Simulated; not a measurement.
# Hg2Tl2Cl8, r2SCAN: a self-consistent calculation at fixed positions

Program: an electronic-structure code (development build), plane waves with its own PAW datasets. The cell is a known structure type with other elements put in, at an estimated volume. It was generated, and needn't be a real material.

## Input

Lengths are in Å, energies in eV and positions fractional. Keys for the starting density, mixing and convergence are left out.

```yaml
crystal:
  lattice:
    - [0.0, 5.97588, 0.0]
    - [6.308272, -2.98794, 0.0]
    - [2.080191, 0.0, -9.711466]
  atoms:
    - { symbol: Hg, position: [0.0, 0.5, 0.5] }
    - { symbol: Hg, position: [0.5, 0.5, 0.0] }
    - { symbol: Tl, position: [0.226, 0.0, 0.75] }
    - { symbol: Tl, position: [0.774, 0.0, 0.25] }
    - { symbol: Cl, position: [0.7956, 0.124, 0.57] }
    - { symbol: Cl, position: [0.6716, 0.876, 0.93] }
    - { symbol: Cl, position: [0.2044, 0.876, 0.43] }
    - { symbol: Cl, position: [0.3284, 0.124, 0.07] }
    - { symbol: Cl, position: [0.7211, 0.5388, 0.645] }
    - { symbol: Cl, position: [0.1823, 0.4612, 0.855] }
    - { symbol: Cl, position: [0.2789, 0.4612, 0.355] }
    - { symbol: Cl, position: [0.8177, 0.5388, 0.145] }
kpoints:
  mp_grid: { grid: [4, 3, 2], shift: [0.5, 0.0, 0.0] }
magnetization:
  spin_polarized: false
scf:
  occupations: { method: fermi_dirac }
  lower_state_search: "off"
hamiltonian:
  pseudopotentials: { kind: paw }
  xc: r2scan
basis:
  ecutwfc: 500
```

## Result

- Free energy: -59248.8675 eV per cell, -4937.4056 eV per atom (its zero depends on the PAW datasets)
- Energy extrapolated to zero smearing: -59248.7398 eV per cell
- Valence electrons: 122
- k-points at the start of the run: 12
- Spin: not polarised

Electrons near each atom are the smooth valence density's integral over a sphere (radii in Å: Hg 1.40, Tl 1.40, Cl 1.28). The spheres may overlap, only waves up to 11 Å⁻¹ are summed, and the values aren't ionic charges.

| Atom | Electrons |
|---|---|
| Hg 1 | 18.77 |
| Hg 2 | 18.77 |
| Tl 3 | 11.07 |
| Tl 4 | 11.07 |
| Cl 5 | 6.22 |
| Cl 6 | 6.22 |
| Cl 7 | 6.22 |
| Cl 8 | 6.22 |
| Cl 9 | 6.21 |
| Cl 10 | 6.21 |
| Cl 11 | 6.21 |
| Cl 12 | 6.21 |

Long-wave Fourier components of the smooth valence density, as its integral over the cell times exp(-iG·r), in electrons:

| h k l | d, Å | Re | Im |
|---|---|---|---|
| 0 1 0 | 6.168 | -19.5 | 0.00 |
| 1 0 0 | 5.378 | 3.57 | 0.00 |
| 1 -1 0 | 5.378 | 3.57 | 0.00 |
| 1 0 1 | 4.898 | -25.7 | 0.00 |
| 1 -1 -1 | 4.898 | 25.7 | 0.00 |
| 0 0 2 | 4.856 | 21.4 | 0.00 |
| 1 0 -1 | 4.533 | -44.8 | 0.00 |
| 1 -1 1 | 4.533 | 44.8 | 0.00 |
| 0 1 2 | 4.275 | -41.4 | 0.00 |
| 1 0 2 | 3.780 | 13.3 | 0.00 |
| 1 -1 -2 | 3.780 | 13.3 | 0.00 |
| 0 1 -2 | 3.478 | -26.6 | 0.00 |
| 1 0 -2 | 3.451 | -19.7 | 0.00 |
| 1 -1 2 | 3.451 | -19.7 | 0.00 |

This state isn't known to be the ground state.
